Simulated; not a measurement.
# BaAg2S2, PBEsol with spin-orbit coupling: a self-consistent calculation at fixed positions

Program: an electronic-structure code (development build), plane waves with its own PAW datasets. The cell matches entry 1509711 of the Crystallography Open Database, at 1.000 times its volume per atom.

## Input

Lengths are in Å, energies in eV and positions fractional. Keys for the starting density, mixing and convergence are left out.

```yaml
crystal:
  lattice:
    - [4.386172, 0.0, 0.0]
    - [-2.193086, 3.798539, 0.0]
    - [0.0, 0.0, 7.194282]
  atoms:
    - { symbol: Ba, position: [0.0, 0.0, 0.0] }
    - { symbol: Ag, position: [0.3333, 0.6667, 0.6225] }
    - { symbol: Ag, position: [0.6667, 0.3333, 0.3775] }
    - { symbol: S, position: [0.3333, 0.6667, 0.2529] }
    - { symbol: S, position: [0.6667, 0.3333, 0.7471] }
kpoints:
  mp_grid: { grid: [5, 5, 3], shift: [0.0, 0.0, 0.0] }
magnetization:
  noncollinear: true
  spin_orbit: true
scf:
  occupations: { method: fermi_dirac, width: 0.029 }
hamiltonian:
  pseudopotentials: { kind: paw_fr }
  xc: pbesol
basis:
  ecutwfc: 420
```

## Result

- Free energy: -22690.6567 eV per cell, -4538.1313 eV per atom (its zero depends on the PAW datasets)
- Energy extrapolated to zero smearing: -22690.6567 eV per cell
- Valence electrons: 60
- k-points at the start of the run: 24
- Spin: spinor wavefunctions, with every site's spin moment under 0.01 μB

Electrons near each atom are the smooth valence density's integral over a sphere (radii in Å: Ba 1.40, Ag 1.40, S 1.32). The spheres may overlap, only waves up to 11 Å⁻¹ are summed, and the values aren't ionic charges.

| Atom | Electrons |
|---|---|
| Ba 1 | 7.39 |
| Ag 2 | 17.98 |
| Ag 3 | 17.98 |
| S 4 | 5.29 |
| S 5 | 5.29 |

Long-wave Fourier components of the smooth valence density, as its integral over the cell times exp(-iG·r), in electrons:

| h k l | d, Å | Re | Im |
|---|---|---|---|
| 0 0 1 | 7.194 | -17.4 | 0.00 |
| 0 1 0 | 3.799 | -13.3 | 0.00 |
| 1 0 0 | 3.799 | -13.3 | 0.00 |
| 1 -1 0 | 3.799 | -13.3 | 0.00 |
| 0 0 2 | 3.597 | -1.44 | 0.00 |
| 0 1 1 | 3.359 | 2.95 | 0.00 |
| 0 1 -1 | 3.359 | 24.9 | 0.00 |
| 1 0 1 | 3.359 | 24.9 | 0.00 |
| 1 0 -1 | 3.359 | 2.95 | 0.00 |
| 1 -1 1 | 3.359 | 2.97 | 0.00 |
| 1 -1 -1 | 3.359 | 24.9 | 0.00 |
| 0 1 2 | 2.612 | 23.7 | 0.00 |
| 0 1 -2 | 2.612 | -15.3 | 0.00 |
| 1 0 2 | 2.612 | -15.3 | 0.00 |

This state isn't known to be the ground state.
